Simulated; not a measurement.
# Al3Tm2Si2, PBE: a self-consistent calculation at fixed positions

Program: an electronic-structure code (development build), plane waves with its own PAW datasets. The cell matches entry 1535332 of the Crystallography Open Database, at 1.013 times its volume per atom.

## Input

Lengths are in Å, energies in eV and positions fractional. Keys for the starting density, mixing and convergence are left out.

```yaml
crystal:
  lattice:
    - [5.02631386, 2.00522274, 0.0]
    - [5.02631386, -2.00522274, 0.0]
    - [1.1900775, 0.0, -6.4474851]
  atoms:
    - { symbol: Al, position: [0.0, 0.0, 0.0], spin: 0.0 }
    - { symbol: Tm, position: [0.61933, 0.61933, 0.67687], spin: 2.0 }
    - { symbol: Tm, position: [0.38067, 0.38067, 0.32313], spin: 2.0 }
    - { symbol: Al, position: [0.3051, 0.3051, 0.8669], spin: 0.0 }
    - { symbol: Al, position: [0.6949, 0.6949, 0.1331], spin: 0.0 }
    - { symbol: Si, position: [0.0943, 0.0943, 0.3613], spin: 0.0 }
    - { symbol: Si, position: [0.9057, 0.9057, 0.6387], spin: 0.0 }
kpoints:
  mp_grid: { grid: [5, 5, 3], shift: [0.5, 0.5, 0.5] }
magnetization:
  spin_polarized: true
scf:
  occupations: { method: fermi_dirac }
hamiltonian:
  pseudopotentials: { kind: paw }
  xc: pbe
basis:
  ecutwfc: 420
```

## Result

- Free energy: -28710.6108 eV per cell, -4101.5158 eV per atom (its zero depends on the PAW datasets)
- Energy extrapolated to zero smearing: -28710.3790 eV per cell
- Valence electrons: 63
- k-points at the start of the run: 24
- Spin: collinear
- Total spin moment of the cell: about 2.8 μB

Electrons near each atom are the smooth valence density's integral over a sphere (radii in Å: Al 1.40, Tm 1.40, Si 1.40). The spheres may overlap, only waves up to 11 Å⁻¹ are summed, and the values aren't ionic charges. The spin moments are the program's own, from other spheres that don't overlap.

| Atom | Electrons | Spin moment, μB |
|---|---|---|
| Al 1 | 2.07 | -0.01 |
| Tm 2 | 20.97 | 1.41 |
| Tm 3 | 20.97 | 1.41 |
| Al 4 | 2.14 | -0.01 |
| Al 5 | 2.14 | -0.01 |
| Si 6 | 3.54 | 0.00 |
| Si 7 | 3.54 | 0.00 |

Long-wave Fourier components of the smooth valence density, as its integral over the cell times exp(-iG·r), in electrons:

| h k l | d, Å | Re | Im |
|---|---|---|---|
| 0 0 1 | 6.447 | -17.4 | 0.00 |
| 1 1 0 | 4.943 | 3.78 | 0.00 |
| 1 1 1 | 4.319 | 26.7 | 0.00 |
| 0 1 0 | 3.716 | -22.4 | 0.00 |
| 1 0 0 | 3.716 | -22.4 | 0.00 |
| 1 1 -1 | 3.618 | -29.7 | 0.00 |
| 0 1 1 | 3.319 | -10.8 | 0.00 |
| 1 0 1 | 3.319 | -10.8 | 0.00 |
| 0 0 2 | 3.224 | -19.8 | 0.00 |
| 0 1 -1 | 3.129 | 29.3 | 0.00 |
| 1 0 -1 | 3.129 | 29.3 | 0.00 |
| 1 1 2 | 2.957 | -24.3 | 0.00 |
| 1 2 0 | 2.546 | 17.9 | 0.00 |
| 2 1 0 | 2.546 | 17.9 | 0.00 |

This state isn't known to be the ground state. An open f shell has many self-consistent states, and a run often ends in a higher one.
